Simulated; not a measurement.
# Pr2Bi2Al2, r2SCAN: a self-consistent calculation at fixed positions

Program: an electronic-structure code (development build), plane waves with its own PAW datasets. The cell is a known structure type with other elements put in, at an estimated volume. It was generated, and needn't be a real material.

## Input

Lengths are in Å, energies in eV and positions fractional. Keys for the starting density, mixing and convergence are left out.

```yaml
crystal:
  lattice:
    - [4.603217, 0.0, 0.0]
    - [-2.301609, 3.986507, 0.0]
    - [0.0, 0.0, 9.192799]
  atoms:
    - { symbol: Pr, position: [0.3333, 0.6667, 0.75] }
    - { symbol: Pr, position: [0.6666, 0.3333, 0.25] }
    - { symbol: Bi, position: [0.3333, 0.6667, 0.25] }
    - { symbol: Bi, position: [0.6666, 0.3333, 0.75] }
    - { symbol: Al, position: [0.0, 0.0, 0.0] }
    - { symbol: Al, position: [0.0, 0.0, 0.5] }
kpoints:
  mp_grid: { grid: [5, 5, 2], shift: [0.0, 0.0, 0.0] }
magnetization:
  spin_polarized: false
scf:
  occupations: { method: fermi_dirac, width: 0.0262 }
  lower_state_search: standard
hamiltonian:
  pseudopotentials: { kind: paw }
  xc: r2scan
basis:
  ecutwfc: 500
```

## Result

- Free energy: -39792.9030 eV per cell, -6632.1505 eV per atom (its zero depends on the PAW datasets)
- Energy extrapolated to zero smearing: -39792.8772 eV per cell
- Valence electrons: 62
- k-points at the start of the run: 18
- Spin: not polarised

Electrons near each atom are the smooth valence density's integral over a sphere (radii in Å: Pr 1.40, Bi 1.40, Al 1.40). The spheres may overlap, only waves up to 11 Å⁻¹ are summed, and the values aren't ionic charges.

| Atom | Electrons |
|---|---|
| Pr 1 | 10.78 |
| Pr 2 | 10.78 |
| Bi 3 | 13.31 |
| Bi 4 | 13.31 |
| Al 5 | 1.72 |
| Al 6 | 1.72 |

Long-wave Fourier components of the smooth valence density, as its integral over the cell times exp(-iG·r), in electrons:

| h k l | d, Å | Re | Im |
|---|---|---|---|
| 0 0 2 | 4.596 | -37.0 | 0.00 |
| 0 1 0 | 3.986 | -15.6 | 0.00 |
| 1 0 0 | 3.986 | -15.6 | -0.01 |
| 1 -1 0 | 3.986 | -15.6 | -0.01 |
| 0 1 1 | 3.657 | 4.27 | 0.00 |
| 0 1 -1 | 3.657 | -4.27 | 0.00 |
| 1 0 1 | 3.657 | -4.27 | 0.00 |
| 1 0 -1 | 3.657 | 4.27 | 0.00 |
| 1 -1 1 | 3.657 | 4.27 | 0.00 |
| 1 -1 -1 | 3.657 | -4.27 | 0.00 |
| 0 1 2 | 3.012 | 14.5 | 0.00 |
| 0 1 -2 | 3.012 | 14.5 | 0.00 |
| 1 0 2 | 3.012 | 14.5 | 0.00 |
| 1 0 -2 | 3.012 | 14.5 | 0.00 |

This state isn't known to be the ground state.
